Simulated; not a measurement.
# N2Ti2I2, a composed functional: a self-consistent calculation at fixed positions

Program: an electronic-structure code (development build), plane waves with its own PAW datasets. The cell matches entry 1537488 of the Crystallography Open Database, at 0.982 times its volume per atom.

## Input

Lengths are in Å, energies in eV and positions fractional. Keys for the starting density, mixing and convergence are left out.

```yaml
crystal:
  lattice:
    - [3.917069, 0.0, 0.0]
    - [0.0, 3.493656, 0.0]
    - [0.0, 0.0, 8.900623]
  atoms:
    - { symbol: "N", position: [0.0, 0.0, 0.97], spin: 0.0 }
    - { symbol: "N", position: [0.5, 0.5, 0.03], spin: 0.0 }
    - { symbol: Ti, position: [0.0, 0.5, 0.08], spin: 1.0 }
    - { symbol: Ti, position: [0.5, 0.0, 0.92], spin: 1.0 }
    - { symbol: I, position: [0.0, 0.0, 0.315], spin: 0.0 }
    - { symbol: I, position: [0.5, 0.5, 0.685], spin: 0.0 }
kpoints:
  mp_grid: { grid: [3, 3, 1], shift: [0, 0, 0] }
magnetization:
  spin_polarized: true
scf:
  occupations: { method: fermi_dirac }
hamiltonian:
  pseudopotentials: { kind: paw }
  xc: { preset: r2scan0, exx: 0.093 }
basis:
  ecutwfc: 500
```

## Result

The hybrid ran on the mesh above. Its free energy and density were then corrected to a 5×5×2 mesh, by adding the change that an r2SCAN run showed between the two meshes.

- Free energy: -20841.2324 eV per cell, -3473.5387 eV per atom (its zero depends on the PAW datasets)
- Valence electrons: 68
- k-points at the start of the run: 4
- Spin: collinear, with every site's spin moment under 0.01 μB

Electrons near each atom are the smooth valence density's integral over a sphere (radii in Å: N 1.02, Ti 1.40, I 1.40). The spheres may overlap, only waves up to 11 Å⁻¹ are summed, and the values aren't ionic charges.

| Atom | Electrons |
|---|---|
| N 1 | 5.07 |
| N 2 | 5.07 |
| Ti 3 | 11.54 |
| Ti 4 | 11.54 |
| I 5 | 15.20 |
| I 6 | 15.20 |

Long-wave Fourier components of the smooth valence density, as its integral over the cell times exp(-iG·r), in electrons:

| h k l | d, Å | Re | Im |
|---|---|---|---|
| 0 0 1 | 8.901 | 16.3 | 0.00 |
| 0 0 2 | 4.450 | -0.28 | 0.00 |
| 1 0 1 | 3.585 | 0.00 | -27.6 |
| 1 0 -1 | 3.585 | 0.00 | 27.6 |
| 0 1 1 | 3.252 | 0.00 | -11.2 |
| 0 1 -1 | 3.252 | 0.00 | 11.2 |
| 0 0 3 | 2.967 | 25.6 | 0.00 |
| 1 0 2 | 2.940 | 0.00 | 4.99 |
| 1 0 -2 | 2.940 | 0.00 | -4.99 |
| 0 1 2 | 2.748 | 0.00 | 27.3 |
| 0 1 -2 | 2.748 | 0.00 | -27.3 |
| 1 1 0 | 2.607 | 11.2 | 0.00 |
| 1 -1 0 | 2.607 | 11.2 | 0.00 |
| 1 1 1 | 2.502 | -11.7 | 0.00 |

This state isn't known to be the ground state. A hybrid can settle in a wrong state on a partly filled d or f shell, so these values are doubtful.
